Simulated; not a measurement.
# F12Ta2Ag, r2SCAN: a self-consistent calculation at fixed positions

Program: an electronic-structure code (development build), plane waves with its own PAW datasets. The cell matches entry 1509318 of the Crystallography Open Database, at 1.033 times its volume per atom.

## Input

Lengths are in Å, energies in eV and positions fractional. Keys for the starting density, mixing and convergence are left out.

```yaml
crystal:
  lattice:
    - [9.141383, 0.0, 0.0]
    - [-1.356814, 2.904512, 4.552295]
    - [-0.140284, -2.619374, 4.552295]
  atoms:
    - { symbol: F, position: [0.1305, 0.73, 0.2429] }
    - { symbol: F, position: [0.8695, 0.27, 0.7571] }
    - { symbol: F, position: [0.2028, 0.2856, 0.628] }
    - { symbol: F, position: [0.7972, 0.7144, 0.372] }
    - { symbol: F, position: [0.436, 0.7349, 0.2823] }
    - { symbol: F, position: [0.564, 0.2651, 0.7177] }
    - { symbol: F, position: [0.3712, 0.2704, 0.2008] }
    - { symbol: F, position: [0.6288, 0.7296, 0.7992] }
    - { symbol: F, position: [0.081, 0.258, 0.1814] }
    - { symbol: F, position: [0.919, 0.742, 0.8186] }
    - { symbol: Ta, position: [0.2694, 0.5109, 0.2237] }
    - { symbol: Ta, position: [0.7306, 0.4891, 0.7763] }
    - { symbol: F, position: [0.2775, 0.7342, 0.8237] }
    - { symbol: F, position: [0.7225, 0.2658, 0.1763] }
    - { symbol: Ag, position: [0.0, 0.0, 0.0] }
kpoints:
  mp_grid: { grid: [2, 4, 4], shift: [0.5, 0.5, 0.0] }
magnetization:
  spin_polarized: false
scf:
  occupations: { method: fermi_dirac }
  lower_state_search: "off"
hamiltonian:
  pseudopotentials: { kind: paw }
  xc: r2scan
basis:
  ecutwfc: 500
```

## Result

- Free energy: -37220.2778 eV per cell, -2481.3519 eV per atom (its zero depends on the PAW datasets)
- Energy extrapolated to zero smearing: -37220.2078 eV per cell
- Valence electrons: 129
- k-points at the start of the run: 16
- Spin: not polarised

Electrons near each atom are the smooth valence density's integral over a sphere (radii in Å: F 0.96, Ta 1.40, Ag 1.40). The spheres may overlap, only waves up to 11 Å⁻¹ are summed, and the values aren't ionic charges.

| Atom | Electrons |
|---|---|
| F 1 | 6.77 |
| F 2 | 6.77 |
| F 3 | 6.77 |
| F 4 | 6.77 |
| F 5 | 6.77 |
| F 6 | 6.77 |
| F 7 | 6.76 |
| F 8 | 6.76 |
| F 9 | 6.77 |
| F 10 | 6.77 |
| Ta 11 | 12.10 |
| Ta 12 | 12.10 |
| F 13 | 6.75 |
| F 14 | 6.75 |
| Ag 15 | 17.99 |

Long-wave Fourier components of the smooth valence density, as its integral over the cell times exp(-iG·r), in electrons:

| h k l | d, Å | Re | Im |
|---|---|---|---|
| 1 0 0 | 8.824 | 15.9 | 0.00 |
| 0 1 0 | 4.788 | -11.7 | 0.00 |
| 1 -1 0 | 4.759 | 17.1 | 0.00 |
| 0 0 1 | 4.657 | 22.5 | 0.00 |
| 0 1 1 | 4.552 | 13.5 | 0.00 |
| 2 0 0 | 4.412 | -10.1 | 0.00 |
| 1 -1 -1 | 4.322 | -8.86 | 0.00 |
| 1 0 1 | 4.295 | -9.19 | 0.00 |
| 1 0 -1 | 3.962 | 39.3 | 0.00 |
| 1 1 1 | 3.816 | 38.0 | 0.00 |
| 1 1 0 | 3.813 | 16.7 | 0.00 |
| 2 -1 0 | 3.770 | 37.7 | 0.00 |
| 2 -1 -1 | 3.440 | 19.3 | 0.00 |
| 2 0 1 | 3.371 | 16.9 | 0.00 |

This state isn't known to be the ground state.
